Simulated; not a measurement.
# Cl6Fe2, PBE +U: a self-consistent calculation at fixed positions

Program: an electronic-structure code (development build), plane waves with its own PAW datasets. The cell is a known structure type with other elements put in, at an estimated volume. It was generated, and needn't be a real material.

## Input

Lengths are in Å, energies in eV and positions fractional. Keys for the starting density, mixing and convergence are left out.

```yaml
crystal:
  lattice:
    - [2.860656, -2.046521, -5.173785]
    - [0.0, 3.517318, -5.173785]
    - [3.980377, 2.046521, 5.173785]
  atoms:
    - { symbol: Cl, position: [0.917, 0.583, 0.75] }
    - { symbol: Cl, position: [0.25, 0.917, 0.75] }
    - { symbol: Cl, position: [0.583, 0.25, 0.75] }
    - { symbol: Cl, position: [0.083, 0.417, 0.25] }
    - { symbol: Cl, position: [0.75, 0.083, 0.25] }
    - { symbol: Cl, position: [0.417, 0.75, 0.25] }
    - { symbol: Fe, position: [0.0, 0.0, 0.0], spin: 4, spin_axis: [0.91026, 0.15229, 0.38501] }
    - { symbol: Fe, position: [0.5, 0.5, 0.5], spin: 4, spin_axis: [-0.27033, -0.35413, -0.89527] }
kpoints:
  mp_grid: { grid: [4, 4, 3], shift: [0.0, 0.0, 0.0] }
magnetization:
  noncollinear: true
  spin_orbit: false
scf:
  occupations: { method: fermi_dirac }
hamiltonian:
  pseudopotentials: { kind: paw }
  xc: pbe
  hubbard:
    projectors: all-electron-ortho-atomic
    sites: [{ species: Fe, l: d, u_eff: 5.07 }]
basis:
  ecutwfc: 420
```

## Result

- Free energy: -15438.6518 eV per cell, -1929.8315 eV per atom (its zero depends on the PAW datasets)
- Energy extrapolated to zero smearing: -15438.6475 eV per cell
- Valence electrons: 74
- k-points at the start of the run: 26
- Spin: spinor wavefunctions
- Total spin moment of the cell: about (0.0, 0.0, 0.0) μB

Electrons near each atom are the smooth valence density's integral over a sphere (radii in Å: Cl 1.28, Fe 1.40). The spheres may overlap, only waves up to 11 Å⁻¹ are summed, and the values aren't ionic charges. The spin moments are the program's own, under a smooth weight round each atom that overlaps its neighbours', so an atom can show some of a neighbour's spin and they needn't add up to the total.

| Atom | Electrons | Spin moment (x, y, z), μB |
|---|---|---|
| Cl 1 | 6.14 | 0.00, 0.00, 0.00 |
| Cl 2 | 6.14 | 0.00, 0.00, 0.00 |
| Cl 3 | 6.14 | 0.00, 0.00, 0.00 |
| Cl 4 | 6.14 | 0.00, 0.00, 0.00 |
| Cl 5 | 6.14 | 0.00, 0.00, 0.00 |
| Cl 6 | 6.14 | 0.00, 0.00, 0.00 |
| Fe 7 | 14.69 | 2.50, 1.07, 2.71 |
| Fe 8 | 14.69 | -2.50, -1.07, -2.71 |

Eigenvalues of the Hubbard occupation matrices (spin and orbital together):

- Fe 7 3d: 0.05 0.05 0.06 0.39 0.39 0.99 0.99 1.00 1.00 1.00
- Fe 8 3d: 0.05 0.05 0.06 0.39 0.39 0.99 0.99 1.00 1.00 1.00

Long-wave Fourier components of the smooth valence density, as its integral over the cell times exp(-iG·r), in electrons:

| h k l | d, Å | Re | Im |
|---|---|---|---|
| 1 0 -1 | 4.601 | 26.3 | 0.00 |
| 0 1 -1 | 4.601 | 26.3 | 0.00 |
| 1 1 0 | 4.601 | 26.3 | 0.00 |
| 1 0 1 | 3.396 | 23.4 | 0.00 |
| 0 1 1 | 3.396 | 23.4 | 0.00 |
| 1 1 -2 | 3.396 | 23.4 | 0.00 |
| 1 -1 0 | 3.128 | 11.7 | 0.00 |
| 2 1 -1 | 3.128 | 11.7 | 0.00 |
| 1 2 -1 | 3.128 | 11.7 | 0.00 |
| 0 0 2 | 2.905 | 1.96 | 0.00 |
| 1 -1 1 | 2.754 | 15.9 | 0.00 |
| 1 -1 -1 | 2.754 | -15.9 | 0.00 |
| 2 1 0 | 2.754 | -15.9 | 0.00 |
| 2 1 -2 | 2.754 | 15.9 | 0.00 |

This state isn't known to be the ground state.
